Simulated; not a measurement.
# Al4I2La4, PBE: a self-consistent calculation at fixed positions

Program: an electronic-structure code (development build), plane waves with its own PAW datasets. The cell is strained, with displaced atoms. It was generated, and needn't be a real material.

## Input

Lengths are in Å, energies in eV and positions fractional. Keys for the starting density, mixing and convergence are left out.

```yaml
crystal:
  lattice:
    - [4.263259, 0.101937, -0.181439]
    - [-2.043349, 3.855284, 0.068979]
    - [-0.730643, -0.101092, 17.617133]
  atoms:
    - { symbol: Al, position: [0.682517, 0.318051, 0.008771] }
    - { symbol: Al, position: [0.31198, 0.63929, 0.510921] }
    - { symbol: Al, position: [0.642548, 0.338747, 0.496138] }
    - { symbol: Al, position: [0.363228, 0.663259, 0.996802] }
    - { symbol: I, position: [0.320725, 0.639055, 0.248421] }
    - { symbol: I, position: [0.689318, 0.339978, 0.755383] }
    - { symbol: La, position: [0.994201, 0.99001, 0.121504] }
    - { symbol: La, position: [0.000846, 0.98351, 0.614669] }
    - { symbol: La, position: [0.011052, 0.983414, 0.381582] }
    - { symbol: La, position: [0.00302, 0.998562, 0.883855] }
kpoints:
  mp_grid: { grid: [5, 5, 1], shift: [0.0, 0.0, 0.5] }
magnetization:
  spin_polarized: false
scf:
  occupations: { method: fermi_dirac, width: 0.1287 }
  lower_state_search: "off"
hamiltonian:
  pseudopotentials: { kind: paw }
  xc: pbe
basis:
  ecutwfc: 420
```

## Result

- Free energy: -42183.4108 eV per cell, -4218.3411 eV per atom (its zero depends on the PAW datasets)
- Energy extrapolated to zero smearing: -42183.2389 eV per cell
- Valence electrons: 90
- k-points at the start of the run: 13
- Spin: not polarised

Electrons near each atom are the smooth valence density's integral over a sphere (radii in Å: Al 1.40, I 1.40, La 1.40). The spheres may overlap, only waves up to 11 Å⁻¹ are summed, and the values aren't ionic charges.

| Atom | Electrons |
|---|---|
| Al 1 | 2.27 |
| Al 2 | 2.31 |
| Al 3 | 2.29 |
| Al 4 | 2.26 |
| I 5 | 15.15 |
| I 6 | 15.14 |
| La 7 | 8.23 |
| La 8 | 8.23 |
| La 9 | 8.21 |
| La 10 | 8.22 |

Long-wave Fourier components of the smooth valence density, as the integral over the cell of the density times exp(-iG·r), in electrons:

| h k l | d, Å | Re | Im |
|---|---|---|---|
| 0 0 1 | 17.570 | 0.53 | -0.43 |
| 0 0 2 | 8.785 | -17.7 | 0.34 |
| 0 0 3 | 5.856 | -2.47 | 0.97 |
| 0 0 4 | 4.392 | 5.91 | -1.46 |
| 0 1 0 | 3.903 | 5.97 | 0.48 |
| 0 1 -1 | 3.817 | -19.5 | -1.81 |
| 1 0 0 | 3.806 | 10.3 | 0.01 |
| 0 1 1 | 3.803 | 19.3 | 0.22 |
| 1 0 -1 | 3.782 | 21.4 | 0.54 |
| 1 -1 0 | 3.662 | 7.59 | -0.50 |
| 1 0 1 | 3.660 | -21.7 | 1.40 |
| 1 -1 -1 | 3.635 | -20.1 | 3.14 |
| 1 0 -2 | 3.597 | 9.58 | -0.12 |
| 0 1 -2 | 3.578 | 12.4 | 1.07 |

This state isn't known to be the ground state.
